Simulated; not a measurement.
# S4Ir2Nb2, a composed functional: a self-consistent calculation at fixed positions

Program: an electronic-structure code (development build), plane waves with its own PAW datasets. The cell is a known structure type with other elements put in, then strained and with its atoms displaced. It was generated, and needn't be a real material.

## Input

Lengths are in Å, energies in eV and positions fractional. Keys for the starting density, mixing and convergence are left out.

```yaml
crystal:
  lattice:
    - [1.571682, 2.791047, -0.011679]
    - [-1.59431, 2.804112, -0.021459]
    - [0.045667, -0.089338, 15.119176]
  atoms:
    - { symbol: S, position: [0.974941, 0.024259, 0.161218] }
    - { symbol: S, position: [0.061324, 0.979856, 0.663364] }
    - { symbol: S, position: [0.966926, 0.054921, 0.356692] }
    - { symbol: S, position: [0.003207, 0.04489, 0.843027] }
    - { symbol: Ir, position: [0.967842, 0.030601, 0.485439] }
    - { symbol: Ir, position: [0.007919, 0.961706, 0.003781] }
    - { symbol: Nb, position: [0.369513, 0.351225, 0.252903] }
    - { symbol: Nb, position: [0.70089, 0.669878, 0.751797] }
kpoints:
  mp_grid: { grid: [7, 6, 2], shift: [0.5, 0.5, 0.0] }
magnetization:
  spin_polarized: false
scf:
  occupations: { method: fermi_dirac }
  lower_state_search: "off"
hamiltonian:
  pseudopotentials: { kind: paw }
  xc:
    exchange: { pbe: { weight: 1.0, kappa: 1.137, mu: 0.1042 } }
    correlation: pbe
basis:
  ecutwfc: 420
```

## Result

- Free energy: -35974.0632 eV per cell, -4496.7579 eV per atom (its zero depends on the PAW datasets)
- Energy extrapolated to zero smearing: -35973.9739 eV per cell
- Valence electrons: 84
- k-points at the start of the run: 42
- Spin: not polarised

Electrons near each atom are the smooth valence density's integral over a sphere (radii in Å: S 1.32, Ir 1.40, Nb 1.40). The spheres may overlap, only waves up to 11 Å⁻¹ are summed, and the values aren't ionic charges.

| Atom | Electrons |
|---|---|
| S 1 | 5.87 |
| S 2 | 5.84 |
| S 3 | 6.33 |
| S 4 | 5.83 |
| Ir 5 | 16.00 |
| Ir 6 | 15.55 |
| Nb 7 | 12.10 |
| Nb 8 | 12.33 |

Long-wave Fourier components of the smooth valence density, as its integral over the cell times exp(-iG·r), in electrons:

| h k l | d, Å | Re | Im |
|---|---|---|---|
| 0 0 1 | 15.118 | -0.35 | -1.57 |
| 0 0 2 | 7.559 | -0.35 | 3.34 |
| 0 0 3 | 5.039 | 0.38 | -6.07 |
| 0 0 4 | 3.780 | 30.1 | 3.80 |
| 0 0 5 | 3.024 | 1.68 | -5.61 |
| 1 1 0 | 2.797 | 21.6 | 1.88 |
| 0 1 0 | 2.765 | 19.6 | -0.56 |
| 1 1 -1 | 2.756 | -11.8 | 5.78 |
| 1 0 0 | 2.746 | 20.1 | 2.71 |
| 1 1 1 | 2.745 | 11.1 | -2.59 |
| 0 1 -1 | 2.725 | 10.8 | 3.95 |
| 0 1 1 | 2.715 | -11.1 | 3.55 |
| 1 0 -1 | 2.702 | 8.82 | -3.09 |
| 1 0 1 | 2.701 | -8.41 | -0.42 |

This state isn't known to be the ground state.
